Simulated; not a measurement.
# Au2S8Cu2, PBE: a self-consistent calculation at fixed positions

Program: an electronic-structure code (development build), plane waves with its own PAW datasets. The cell is a known structure type with other elements put in, then strained and with its atoms displaced. It was generated, and needn't be a real material.

## Input

Lengths are in Å, energies in eV and positions fractional. Keys for the starting density, mixing and convergence are left out.

```yaml
crystal:
  lattice:
    - [4.206451, -0.147638, -0.093622]
    - [-0.254623, 7.506607, -0.065091]
    - [-0.633591, -0.054585, 7.697321]
  atoms:
    - { symbol: Au, position: [0.49918, 0.003699, 0.996053] }
    - { symbol: Au, position: [0.498797, 0.503796, 0.000531] }
    - { symbol: S, position: [0.085871, 0.250756, 0.650496] }
    - { symbol: S, position: [0.903836, 0.746053, 0.362426] }
    - { symbol: S, position: [0.416803, 0.00533, 0.696784] }
    - { symbol: S, position: [0.583274, 0.481822, 0.311216] }
    - { symbol: S, position: [0.606322, 0.996325, 0.303073] }
    - { symbol: S, position: [0.430466, 0.502461, 0.691857] }
    - { symbol: Cu, position: [0.961194, 0.249488, 0.346359] }
    - { symbol: Cu, position: [0.030067, 0.755829, 0.655639] }
    - { symbol: S, position: [0.172131, 0.248076, 0.060414] }
    - { symbol: S, position: [0.834145, 0.74917, 0.938862] }
kpoints:
  mp_grid: { grid: [4, 3, 3], shift: [0.0, 0.0, 0.0] }
magnetization:
  spin_polarized: false
scf:
  occupations: { method: fermi_dirac }
  lower_state_search: "off"
hamiltonian:
  pseudopotentials: { kind: paw }
  xc: pbe
basis:
  ecutwfc: 420
```

## Result

- Free energy: -46764.7308 eV per cell, -3897.0609 eV per atom (its zero depends on the PAW datasets)
- Energy extrapolated to zero smearing: -46764.7168 eV per cell
- Valence electrons: 124
- k-points at the start of the run: 19
- Spin: not polarised

Electrons near each atom are the smooth valence density's integral over a sphere (radii in Å: Au 1.40, S 1.32, Cu 1.40). The spheres may overlap, only waves up to 11 Å⁻¹ are summed, and the values aren't ionic charges.

| Atom | Electrons |
|---|---|
| Au 1 | 17.97 |
| Au 2 | 18.05 |
| S 3 | 5.14 |
| S 4 | 5.17 |
| S 5 | 5.26 |
| S 6 | 5.24 |
| S 7 | 5.25 |
| S 8 | 5.22 |
| Cu 9 | 18.49 |
| Cu 10 | 18.48 |
| S 11 | 5.31 |
| S 12 | 5.31 |

Long-wave Fourier components of the smooth valence density, as its integral over the cell times exp(-iG·r), in electrons:

| h k l | d, Å | Re | Im |
|---|---|---|---|
| 0 0 1 | 7.680 | 10.5 | 0.81 |
| 0 1 0 | 7.492 | 0.65 | -0.56 |
| 0 1 -1 | 5.418 | 25.1 | -0.83 |
| 0 1 1 | 5.309 | -24.9 | 0.97 |
| 1 0 0 | 4.177 | -0.01 | 1.57 |
| 1 0 -1 | 3.843 | -54.4 | -1.09 |
| 0 0 2 | 3.840 | 8.90 | 1.01 |
| 1 -1 0 | 3.763 | 3.70 | -0.51 |
| 0 2 0 | 3.746 | -4.47 | 0.12 |
| 1 1 0 | 3.544 | -1.30 | 0.48 |
| 1 0 1 | 3.518 | -27.7 | -1.34 |
| 1 -1 -1 | 3.498 | -16.1 | -0.65 |
| 0 1 -2 | 3.446 | -19.1 | 0.28 |
| 0 2 -1 | 3.394 | 36.7 | -2.10 |

This state isn't known to be the ground state.
